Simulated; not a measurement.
# Cs2H4CaI2Cu2, r2SCAN: a self-consistent calculation at fixed positions

Program: an electronic-structure code (development build), plane waves with its own PAW datasets. The cell is a stack of two films. It was generated, and needn't be a real material.

## Input

Lengths are in Å, energies in eV and positions fractional. Keys for the starting density, mixing and convergence are left out.

```yaml
crystal:
  lattice:
    - [4.465564, 0.033844, -0.077774]
    - [0.033844, 4.420758, -0.010322]
    - [-0.24519, -0.032543, 13.76475]
  atoms:
    - { symbol: Cs, position: [0.076346, 0.398567, 0.076934] }
    - { symbol: Cs, position: [0.574389, 0.883833, 0.311421] }
    - { symbol: H, position: [0.086164, 0.376317, 0.304402] }
    - { symbol: H, position: [0.553553, 0.9114, 0.089724] }
    - { symbol: Ca, position: [0.076135, 0.379073, 0.478175] }
    - { symbol: H, position: [0.567188, 0.40546, 0.471167] }
    - { symbol: H, position: [0.076281, 0.906885, 0.477543] }
    - { symbol: I, position: [0.696733, 0.960047, 0.628508] }
    - { symbol: I, position: [0.19815, 0.476173, 0.843288] }
    - { symbol: Cu, position: [0.220926, 0.976842, 0.73414], spin: 1.0 }
    - { symbol: Cu, position: [0.673854, 0.471454, 0.93876], spin: 1.0 }
kpoints:
  mp_grid: { grid: [4, 4, 2], shift: [0.0, 0.0, 0.5] }
magnetization:
  spin_polarized: true
scf:
  occupations: { method: methfessel_paxton, width: 0.017 }
hamiltonian:
  pseudopotentials: { kind: paw }
  xc: r2scan
basis:
  ecutwfc: 500
```

## Result

- Free energy: -41576.5461 eV per cell, -3779.6860 eV per atom (its zero depends on the PAW datasets)
- Energy extrapolated to zero smearing: -41576.5461 eV per cell
- Valence electrons: 104
- k-points at the start of the run: 16
- Spin: collinear, with every site's spin moment under 0.01 μB

Electrons near each atom are the smooth valence density's integral over a sphere (radii in Å: Cs 1.40, H 0.66, Ca 1.40, I 1.40, Cu 1.40). The spheres may overlap, only waves up to 11 Å⁻¹ are summed, and the values aren't ionic charges.

| Atom | Electrons |
|---|---|
| Cs 1 | 6.74 |
| Cs 2 | 6.70 |
| H 3 | 0.62 |
| H 4 | 0.58 |
| Ca 5 | 8.40 |
| H 6 | 0.66 |
| H 7 | 0.67 |
| I 8 | 15.11 |
| I 9 | 15.18 |
| Cu 10 | 18.35 |
| Cu 11 | 18.35 |

Long-wave Fourier components of the smooth valence density, as its integral over the cell times exp(-iG·r), in electrons:

| h k l | d, Å | Re | Im |
|---|---|---|---|
| 0 0 1 | 13.758 | 6.35 | 36.4 |
| 0 0 2 | 6.879 | -2.47 | 9.60 |
| 0 0 3 | 4.586 | 6.66 | 2.93 |
| 1 0 0 | 4.463 | 1.38 | -5.13 |
| 0 1 0 | 4.420 | -5.43 | -3.98 |
| 1 0 -1 | 4.290 | -16.0 | -0.62 |
| 0 1 -1 | 4.214 | -29.6 | -12.5 |
| 0 1 1 | 4.203 | -32.3 | 3.46 |
| 1 0 1 | 4.202 | 8.26 | 2.28 |
| 1 0 -2 | 3.806 | -7.25 | 25.5 |
| 0 1 -2 | 3.726 | -35.5 | 23.0 |
| 0 1 2 | 3.712 | -25.3 | -44.4 |
| 1 0 2 | 3.685 | 7.18 | 23.1 |
| 0 0 4 | 3.440 | 0.91 | 9.86 |

This state isn't known to be the ground state.
